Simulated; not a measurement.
# SnMnF6, PBE +U: a self-consistent calculation at fixed positions

Program: an electronic-structure code (development build), plane waves with its own PAW datasets. The cell is strained, with displaced atoms. It was generated, and needn't be a real material.

## Input

Lengths are in Å, energies in eV and positions fractional. Keys for the starting density, mixing and convergence are left out.

```yaml
crystal:
  lattice:
    - [2.725905, 4.707904, -0.009922]
    - [-2.72444, 4.707058, -0.043716]
    - [0.028945, -3.165293, 4.741554]
  atoms:
    - { symbol: Sn, position: [0.999354, 0.000819, 0.993185] }
    - { symbol: Mn, position: [0.488114, 0.495324, 0.502267] }
    - { symbol: F, position: [0.428505, 0.802262, 0.242591] }
    - { symbol: F, position: [0.009651, 0.426302, 0.252664] }
    - { symbol: F, position: [0.807461, 0.019346, 0.239664] }
    - { symbol: F, position: [0.57256, 0.190215, 0.756973] }
    - { symbol: F, position: [0.002513, 0.57371, 0.765404] }
    - { symbol: F, position: [0.174936, 0.986005, 0.728236] }
kpoints:
  mp_grid: { grid: [4, 4, 4], shift: [0.0, 0.0, 0.5] }
magnetization:
  spin_polarized: true
scf:
  occupations: { method: fermi_dirac }
hamiltonian:
  pseudopotentials: { kind: paw }
  xc: pbe
  hubbard:
    projectors: all-electron-ortho-atomic
    sites: [{ species: Mn, l: d, u_eff: 4.62 }]
basis:
  ecutwfc: 420
```

## Result

- Free energy: -14773.5522 eV per cell, -1846.6940 eV per atom (its zero depends on the PAW datasets)
- Energy extrapolated to zero smearing: -14773.5522 eV per cell
- Valence electrons: 71
- k-points at the start of the run: 32
- Spin: collinear
- Total spin moment of the cell: about 5.0 μB

Electrons near each atom are the smooth valence density's integral over a sphere (radii in Å: Sn 1.40, Mn 1.40, F 0.96). The spheres may overlap, only waves up to 11 Å⁻¹ are summed, and the values aren't ionic charges. The spin moments are the program's own, from other spheres that don't overlap.

| Atom | Electrons | Spin moment, μB |
|---|---|---|
| Sn 1 | 12.39 | 0.00 |
| Mn 2 | 13.26 | 4.55 |
| F 3 | 6.65 | 0.00 |
| F 4 | 6.66 | 0.01 |
| F 5 | 6.67 | 0.00 |
| F 6 | 6.66 | 0.00 |
| F 7 | 6.67 | 0.00 |
| F 8 | 6.65 | 0.00 |

Eigenvalues of the Hubbard occupation matrices (spin up; spin down):

- Mn 2 3d: 1.00 1.00 1.00 1.00 1.00; 0.01 0.01 0.01 0.03 0.04

Long-wave Fourier components of the smooth valence density, as its integral over the cell times exp(-iG·r), in electrons:

| h k l | d, Å | Re | Im |
|---|---|---|---|
| 0 0 1 | 4.723 | -1.10 | 0.52 |
| 1 0 0 | 4.483 | 4.65 | -1.03 |
| 1 1 -1 | 4.482 | 4.74 | -0.82 |
| 0 1 0 | 4.453 | 3.87 | -0.50 |
| 0 1 -1 | 3.956 | 15.6 | -0.01 |
| 1 0 -1 | 3.918 | 15.2 | 1.16 |
| 1 1 0 | 3.900 | 17.1 | 1.89 |
| 1 1 -2 | 2.846 | 22.7 | 2.16 |
| 1 0 1 | 2.840 | 22.1 | 2.44 |
| 0 1 1 | 2.810 | 20.9 | 0.86 |
| 1 -1 0 | 2.725 | 3.57 | 1.29 |
| 2 1 -1 | 2.720 | 3.51 | 1.40 |
| 1 2 -1 | 2.719 | 3.51 | 1.71 |
| 0 1 -2 | 2.447 | -7.05 | 1.85 |

This state isn't known to be the ground state.
